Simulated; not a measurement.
# F10Sr4Mn2, r2SCAN: a self-consistent calculation at fixed positions

Program: an electronic-structure code (development build), plane waves with its own PAW datasets. The cell is a known structure type with other elements put in, at an estimated volume. It was generated, and needn't be a real material.

## Input

Lengths are in Å, energies in eV and positions fractional. Keys for the starting density, mixing and convergence are left out.

```yaml
crystal:
  lattice:
    - [0.0, 5.692355, 0.0]
    - [5.761381, -2.846177, 0.0]
    - [3.218746, 0.0, -7.891228]
  atoms:
    - { symbol: F, position: [0.2098, 0.0, 0.75] }
    - { symbol: F, position: [0.7902, 0.0, 0.25] }
    - { symbol: F, position: [0.0256, 0.3544, 0.8544] }
    - { symbol: F, position: [0.6712, 0.6456, 0.6456] }
    - { symbol: F, position: [0.9744, 0.6456, 0.1456] }
    - { symbol: F, position: [0.3288, 0.3544, 0.3544] }
    - { symbol: Sr, position: [0.6477, 0.277, 0.7507] }
    - { symbol: Sr, position: [0.3707, 0.723, 0.7493] }
    - { symbol: Sr, position: [0.3523, 0.723, 0.2493] }
    - { symbol: Sr, position: [0.6293, 0.277, 0.2507] }
    - { symbol: Mn, position: [0.0, 0.0, 0.0] }
    - { symbol: Mn, position: [0.0, 0.0, 0.5] }
    - { symbol: F, position: [0.3941, 0.1732, 0.0442] }
    - { symbol: F, position: [0.2209, 0.8268, 0.4558] }
    - { symbol: F, position: [0.6059, 0.8268, 0.9558] }
    - { symbol: F, position: [0.7791, 0.1732, 0.5442] }
kpoints:
  mp_grid: { grid: [4, 4, 3], shift: [0.0, 0.0, 0.0] }
magnetization:
  spin_polarized: false
scf:
  occupations: { method: fermi_dirac }
  lower_state_search: "off"
hamiltonian:
  pseudopotentials: { kind: paw }
  xc: r2scan
basis:
  ecutwfc: 500
```

## Result

- Free energy: -30142.2861 eV per cell, -1883.8929 eV per atom (its zero depends on the PAW datasets)
- Energy extrapolated to zero smearing: -30142.2029 eV per cell
- Valence electrons: 140
- k-points at the start of the run: 17
- Spin: not polarised

Electrons near each atom are the smooth valence density's integral over a sphere (radii in Å: F 0.96, Sr 1.40, Mn 1.40). The spheres may overlap, only waves up to 11 Å⁻¹ are summed, and the values aren't ionic charges.

| Atom | Electrons |
|---|---|
| F 1 | 6.74 |
| F 2 | 6.74 |
| F 3 | 6.79 |
| F 4 | 6.79 |
| F 5 | 6.79 |
| F 6 | 6.79 |
| Sr 7 | 8.23 |
| Sr 8 | 8.23 |
| Sr 9 | 8.23 |
| Sr 10 | 8.23 |
| Mn 11 | 14.26 |
| Mn 12 | 14.26 |
| F 13 | 6.75 |
| F 14 | 6.75 |
| F 15 | 6.75 |
| F 16 | 6.75 |

Long-wave Fourier components of the smooth valence density, as its integral over the cell times exp(-iG·r), in electrons:

| h k l | d, Å | Re | Im |
|---|---|---|---|
| 0 1 0 | 5.335 | 30.8 | 0.00 |
| 1 0 0 | 5.022 | 9.56 | 0.00 |
| 1 -1 0 | 5.022 | 9.56 | 0.00 |
| 1 0 1 | 4.626 | -2.05 | 0.00 |
| 1 -1 -1 | 4.626 | 2.05 | 0.00 |
| 0 1 2 | 3.969 | 36.9 | 0.00 |
| 0 0 2 | 3.946 | 1.78 | 0.00 |
| 1 0 -1 | 3.932 | 0.94 | 0.00 |
| 1 -1 1 | 3.932 | -0.94 | 0.00 |
| 1 0 2 | 3.411 | 39.7 | 0.00 |
| 1 -1 -2 | 3.411 | 39.7 | 0.00 |
| 1 -2 -1 | 3.177 | -4.13 | 0.00 |
| 1 1 1 | 3.177 | 4.13 | 0.00 |
| 1 1 0 | 3.016 | 27.8 | 0.00 |

This state isn't known to be the ground state.
